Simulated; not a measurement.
# B8W4, a composed functional: a self-consistent calculation at fixed positions

Program: an electronic-structure code (development build), plane waves with its own PAW datasets. The cell is a slab in vacuum. It was generated, and needn't be a real material.

## Input

Lengths are in Å, energies in eV and positions fractional. Keys for the starting density, mixing and convergence are left out.

```yaml
crystal:
  lattice:
    - [3.047342, 0.0, 0.0]
    - [1.524836, 2.631296, 0.0]
    - [0.0, 0.0, 29.57055619]
  atoms:
    - { symbol: B, position: [0.32526, 0.305309, 0.69367186] }
    - { symbol: B, position: [0.658329, 0.666791, 0.44981336] }
    - { symbol: B, position: [0.324245, 0.34295, 0.47112477] }
    - { symbol: B, position: [0.66815, 0.644308, 0.71255191] }
    - { symbol: B, position: [0.340301, 0.325072, 0.58428396] }
    - { symbol: B, position: [0.658788, 0.659498, 0.34058745] }
    - { symbol: B, position: [0.004975, 0.995273, 0.34368642] }
    - { symbol: B, position: [0.983454, 0.001459, 0.5834473] }
    - { symbol: W, position: [0.293128, 0.35385, 0.28744809] }
    - { symbol: W, position: [0.662062, 0.655511, 0.52535163] }
    - { symbol: W, position: [0.351186, 0.310208, 0.39916042] }
    - { symbol: W, position: [0.651052, 0.677293, 0.6350407] }
kpoints:
  mp_grid: { grid: [7, 7, 1], shift: [0.0, 0.0, 0.0] }
magnetization:
  spin_polarized: false
scf:
  occupations: { method: fermi_dirac }
  lower_state_search: "off"
hamiltonian:
  pseudopotentials: { kind: paw }
  xc: { exchange: b88, correlation: none }
efield:
  axis: 3
  dipole_correction: true
  amplitude: 0.19
basis:
  ecutwfc: 420
```

## Result

- Free energy: -42407.9815 eV per cell, -3533.9985 eV per atom (its zero depends on the PAW datasets)
- Energy extrapolated to zero smearing: -42407.8902 eV per cell
- Valence electrons: 80
- k-points at the start of the run: 25
- Spin: not polarised

Electrons near each atom are the smooth valence density's integral over a sphere (radii in Å: B 1.15, W 1.40). The spheres may overlap, only waves up to 11 Å⁻¹ are summed, and the values aren't ionic charges.

| Atom | Electrons |
|---|---|
| B 1 | 3.03 |
| B 2 | 3.35 |
| B 3 | 3.32 |
| B 4 | 2.78 |
| B 5 | 3.62 |
| B 6 | 3.55 |
| B 7 | 3.54 |
| B 8 | 3.60 |
| W 9 | 12.36 |
| W 10 | 12.67 |
| W 11 | 12.83 |
| W 12 | 12.79 |

Long-wave Fourier components of the smooth valence density, as its integral over the cell times exp(-iG·r), in electrons:

| h k l | d, Å | Re | Im |
|---|---|---|---|
| 0 0 1 | 29.571 | -53.2 | -6.88 |
| 0 0 2 | 14.785 | 3.94 | 1.20 |
| 0 0 3 | 9.857 | 17.6 | 8.36 |
| 0 0 4 | 7.393 | -6.40 | -6.55 |
| 0 0 5 | 5.914 | -5.06 | -3.10 |
| 0 0 6 | 4.928 | 0.94 | 3.95 |
| 0 0 7 | 4.224 | 3.04 | 7.79 |
| 0 0 8 | 3.696 | 5.16 | -18.0 |
| 0 0 9 | 3.286 | -13.4 | 15.4 |
| 0 0 10 | 2.957 | 7.67 | -5.61 |
| 0 0 11 | 2.688 | 5.24 | -0.21 |
| 1 1 0 | 2.638 | -13.5 | -1.13 |
| 1 0 0 | 2.637 | -13.3 | -0.60 |
| 0 1 0 | 2.631 | -13.2 | -0.13 |

This state isn't known to be the ground state.
